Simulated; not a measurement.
# Ta4Sn8Co4, PBE: a self-consistent calculation at fixed positions

Program: an electronic-structure code (development build), plane waves with its own PAW datasets. The cell is a known structure type with other elements put in, at an estimated volume. It was generated, and needn't be a real material.

## Input

Lengths are in Å, energies in eV and positions fractional. Keys for the starting density, mixing and convergence are left out.

```yaml
crystal:
  lattice:
    - [7.683791, 0.0, 0.0]
    - [0.0, 5.904787, 0.0]
    - [-3.311097, 0.0, 6.557981]
  atoms:
    - { symbol: Ta, position: [0.4904, 0.4846, 0.1994] }
    - { symbol: Ta, position: [0.5096, 0.9846, 0.3006] }
    - { symbol: Ta, position: [0.5096, 0.5154, 0.8006] }
    - { symbol: Ta, position: [0.4904, 0.0154, 0.6994] }
    - { symbol: Sn, position: [0.1804, 0.7501, 0.091] }
    - { symbol: Sn, position: [0.8196, 0.2501, 0.409] }
    - { symbol: Sn, position: [0.8196, 0.2499, 0.909] }
    - { symbol: Sn, position: [0.1804, 0.7499, 0.591] }
    - { symbol: Sn, position: [0.7276, 0.7431, 0.6378] }
    - { symbol: Sn, position: [0.2724, 0.2431, 0.8622] }
    - { symbol: Sn, position: [0.2724, 0.2569, 0.3622] }
    - { symbol: Sn, position: [0.7276, 0.7569, 0.1378] }
    - { symbol: Co, position: [0.3985, 0.6526, 0.4442] }
    - { symbol: Co, position: [0.6015, 0.1526, 0.0558] }
    - { symbol: Co, position: [0.6015, 0.3474, 0.5558] }
    - { symbol: Co, position: [0.3985, 0.8474, 0.9442] }
kpoints:
  mp_grid: { grid: [3, 3, 3], shift: [0.5, 0.5, 0.0] }
magnetization:
  spin_polarized: false
scf:
  occupations: { method: fermi_dirac }
  lower_state_search: "off"
hamiltonian:
  pseudopotentials: { kind: paw }
  xc: pbe
basis:
  ecutwfc: 420
```

## Result

- Free energy: -108417.2645 eV per cell, -6776.0790 eV per atom (its zero depends on the PAW datasets)
- Energy extrapolated to zero smearing: -108417.0332 eV per cell
- Valence electrons: 232
- k-points at the start of the run: 10
- Spin: not polarised

Electrons near each atom are the smooth valence density's integral over a sphere (radii in Å: Ta 1.40, Sn 1.40, Co 1.39). The spheres may overlap, only waves up to 11 Å⁻¹ are summed, and the values aren't ionic charges.

| Atom | Electrons |
|---|---|
| Ta 1 | 11.77 |
| Ta 2 | 11.77 |
| Ta 3 | 11.77 |
| Ta 4 | 11.77 |
| Sn 5 | 12.52 |
| Sn 6 | 12.52 |
| Sn 7 | 12.52 |
| Sn 8 | 12.52 |
| Sn 9 | 12.64 |
| Sn 10 | 12.64 |
| Sn 11 | 12.64 |
| Sn 12 | 12.64 |
| Co 13 | 17.79 |
| Co 14 | 17.79 |
| Co 15 | 17.79 |
| Co 16 | 17.79 |

Long-wave Fourier components of the smooth valence density, as its integral over the cell times exp(-iG·r), in electrons:

| h k l | d, Å | Re | Im |
|---|---|---|---|
| 1 0 0 | 6.859 | -82.2 | 0.00 |
| 1 1 0 | 4.475 | 25.0 | 0.00 |
| 1 -1 0 | 4.475 | -25.0 | 0.00 |
| 0 1 1 | 4.388 | 21.3 | 0.00 |
| 0 1 -1 | 4.388 | 21.3 | 0.00 |
| 1 1 -1 | 4.338 | -24.4 | 0.00 |
| 1 -1 -1 | 4.338 | -24.4 | 0.00 |
| 1 0 -2 | 3.671 | -26.4 | 0.00 |
| 2 0 0 | 3.430 | -11.9 | 0.00 |
| 0 0 2 | 3.279 | 25.8 | 0.00 |
| 1 1 1 | 3.275 | -4.99 | 0.00 |
| 1 -1 1 | 3.275 | -4.99 | 0.00 |
| 2 1 -1 | 3.213 | 11.9 | 0.00 |
| 2 -1 -1 | 3.213 | 11.9 | 0.00 |

This state isn't known to be the ground state.
